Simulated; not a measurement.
# Ru8Mn8, PBE: a self-consistent calculation at fixed positions

Program: an electronic-structure code (development build), plane waves with its own PAW datasets. The cell is disordered. It was generated, and needn't be a real material.

## Input

Lengths are in Å, energies in eV and positions fractional. Keys for the starting density, mixing and convergence are left out.

```yaml
crystal:
  lattice:
    - [5.72101, 0.620455, -0.483875]
    - [0.374721, 6.776476, -0.406503]
    - [0.540087, -0.569706, 5.398488]
  atoms:
    - { symbol: Ru, position: [0.850871, 0.053469, 0.919084] }
    - { symbol: Ru, position: [0.494384, 0.756035, 0.822694] }
    - { symbol: Ru, position: [0.171779, 0.356505, 0.672799] }
    - { symbol: Ru, position: [0.501874, 0.993557, 0.205595] }
    - { symbol: Ru, position: [0.572256, 0.364568, 0.031084] }
    - { symbol: Ru, position: [0.097219, 0.71861, 0.7053] }
    - { symbol: Ru, position: [0.635872, 0.614499, 0.376816] }
    - { symbol: Ru, position: [0.217609, 0.334822, 0.228428] }
    - { symbol: Mn, position: [0.791865, 0.912616, 0.502081] }
    - { symbol: Mn, position: [0.890835, 0.203717, 0.335285] }
    - { symbol: Mn, position: [0.242236, 0.683225, 0.13088] }
    - { symbol: Mn, position: [0.180829, 0.958099, 0.458354] }
    - { symbol: Mn, position: [0.836696, 0.744449, 0.070822] }
    - { symbol: Mn, position: [0.779166, 0.469308, 0.722918] }
    - { symbol: Mn, position: [0.555036, 0.227252, 0.566249] }
    - { symbol: Mn, position: [0.255277, 0.074048, 0.875092] }
kpoints:
  mp_grid: { grid: [3, 3, 4], shift: [0.0, 0.0, 0.0] }
magnetization:
  spin_polarized: false
scf:
  occupations: { method: fermi_dirac }
  lower_state_search: "off"
hamiltonian:
  pseudopotentials: { kind: paw }
  xc: pbe
basis:
  ecutwfc: 420
```

## Result

- Free energy: -78209.1876 eV per cell, -4888.0742 eV per atom (its zero depends on the PAW datasets)
- Energy extrapolated to zero smearing: -78208.8223 eV per cell
- Valence electrons: 248
- k-points at the start of the run: 19
- Spin: not polarised

Electrons near each atom are the smooth valence density's integral over a sphere (radii in Å: Ru 1.40, Mn 1.40). The spheres may overlap, only waves up to 11 Å⁻¹ are summed, and the values aren't ionic charges.

| Atom | Electrons |
|---|---|
| Ru 1 | 15.58 |
| Ru 2 | 15.73 |
| Ru 3 | 15.67 |
| Ru 4 | 15.79 |
| Ru 5 | 15.63 |
| Ru 6 | 15.65 |
| Ru 7 | 15.47 |
| Ru 8 | 15.55 |
| Mn 9 | 15.46 |
| Mn 10 | 15.23 |
| Mn 11 | 15.00 |
| Mn 12 | 15.18 |
| Mn 13 | 15.37 |
| Mn 14 | 15.48 |
| Mn 15 | 15.30 |
| Mn 16 | 15.39 |

Long-wave Fourier components of the smooth valence density, as its integral over the cell times exp(-iG·r), in electrons:

| h k l | d, Å | Re | Im |
|---|---|---|---|
| 0 1 0 | 6.617 | 12.9 | 0.81 |
| 1 0 0 | 5.691 | -3.68 | 5.36 |
| 0 0 1 | 5.384 | 0.03 | 2.90 |
| 1 1 0 | 4.729 | 1.93 | 0.19 |
| 0 1 -1 | 4.550 | -0.51 | 16.3 |
| 1 -1 0 | 3.993 | 10.6 | -6.08 |
| 1 0 1 | 3.973 | -7.44 | 2.45 |
| 0 1 1 | 3.882 | -6.30 | 3.78 |
| 1 0 -1 | 3.852 | -10.8 | -14.2 |
| 1 1 -1 | 3.721 | -3.22 | 1.16 |
| 1 -1 1 | 3.407 | 14.5 | -2.68 |
| 1 1 1 | 3.406 | 4.23 | 4.87 |
| 0 2 0 | 3.308 | -15.8 | 2.97 |
| 1 2 0 | 3.097 | 2.52 | 6.62 |

This state isn't known to be the ground state.
